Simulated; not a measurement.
# NdSn3, PBEsol with spin-orbit coupling: a self-consistent calculation at fixed positions

Program: an electronic-structure code (development build), plane waves with its own PAW datasets. The cell is strained, with displaced atoms. It was generated, and needn't be a real material.

## Input

Lengths are in Å, energies in eV and positions fractional. Keys for the starting density, mixing and convergence are left out.

```yaml
crystal:
  lattice:
    - [4.721789, 0.00328, -0.018488]
    - [0.00328, 4.719447, -0.003092]
    - [-0.018488, -0.003092, 4.745376]
  atoms:
    - { symbol: Nd, position: [0.974944, 0.9547, 0.974463], spin: 3, spin_axis: [-0.0039, -0.00065, 0.99999] }
    - { symbol: Sn, position: [0.046429, 0.53862, 0.496694] }
    - { symbol: Sn, position: [0.507901, 0.956611, 0.415542] }
    - { symbol: Sn, position: [0.542382, 0.393014, 0.972543] }
kpoints:
  mp_grid: { grid: [4, 4, 4], shift: [0.5, 0.5, 0.5] }
magnetization:
  noncollinear: true
  spin_orbit: true
scf:
  occupations: { method: fermi_dirac }
hamiltonian:
  pseudopotentials: { kind: paw_fr }
  xc: pbesol
basis:
  ecutwfc: 420
```

## Result

- Free energy: -25099.9186 eV per cell, -6274.9797 eV per atom (its zero depends on the PAW datasets)
- Energy extrapolated to zero smearing: -25099.7996 eV per cell
- Valence electrons: 56
- k-points at the start of the run: 64
- Spin: spinor wavefunctions
- Total spin moment of the cell: about (-2.5, -0.2, 2.4) μB

Electrons near each atom are the smooth valence density's integral over a sphere (radii in Å: Nd 1.40, Sn 1.40). The spheres may overlap, only waves up to 11 Å⁻¹ are summed, and the values aren't ionic charges. The spin moments are the program's own, under a smooth weight round each atom that overlaps its neighbours', so an atom can show some of a neighbour's spin and they needn't add up to the total.

| Atom | Electrons | Spin moment (x, y, z), μB |
|---|---|---|
| Nd 1 | 11.67 | -2.14, -0.14, 2.12 |
| Sn 2 | 12.26 | -0.01, 0.00, 0.01 |
| Sn 3 | 12.29 | 0.00, 0.00, 0.00 |
| Sn 4 | 12.27 | -0.01, 0.00, 0.01 |

Long-wave Fourier components of the smooth valence density, as the integral over the cell of the density times exp(-iG·r), in electrons:

| h k l | d, Å | Re | Im |
|---|---|---|---|
| 0 0 1 | 4.745 | 0.26 | -2.30 |
| 1 0 0 | 4.722 | -1.16 | 1.88 |
| 0 1 0 | 4.719 | 0.92 | 1.56 |
| 1 0 -1 | 3.360 | -1.65 | 1.67 |
| 0 1 -1 | 3.348 | -0.47 | -3.37 |
| 0 1 1 | 3.344 | 3.28 | -11.8 |
| 1 1 0 | 3.340 | -1.47 | 9.28 |
| 1 -1 0 | 3.336 | -4.74 | -4.82 |
| 1 0 1 | 3.334 | -2.49 | 9.63 |
| 1 1 -1 | 2.740 | 26.3 | -2.85 |
| 1 -1 -1 | 2.735 | 21.2 | -14.4 |
| 1 1 1 | 2.723 | 22.9 | 8.77 |
| 1 -1 1 | 2.723 | 25.8 | -3.62 |
| 0 0 2 | 2.373 | 19.9 | 9.48 |

This state isn't known to be the ground state. An open f shell has many self-consistent states, and a run often ends in a higher one.
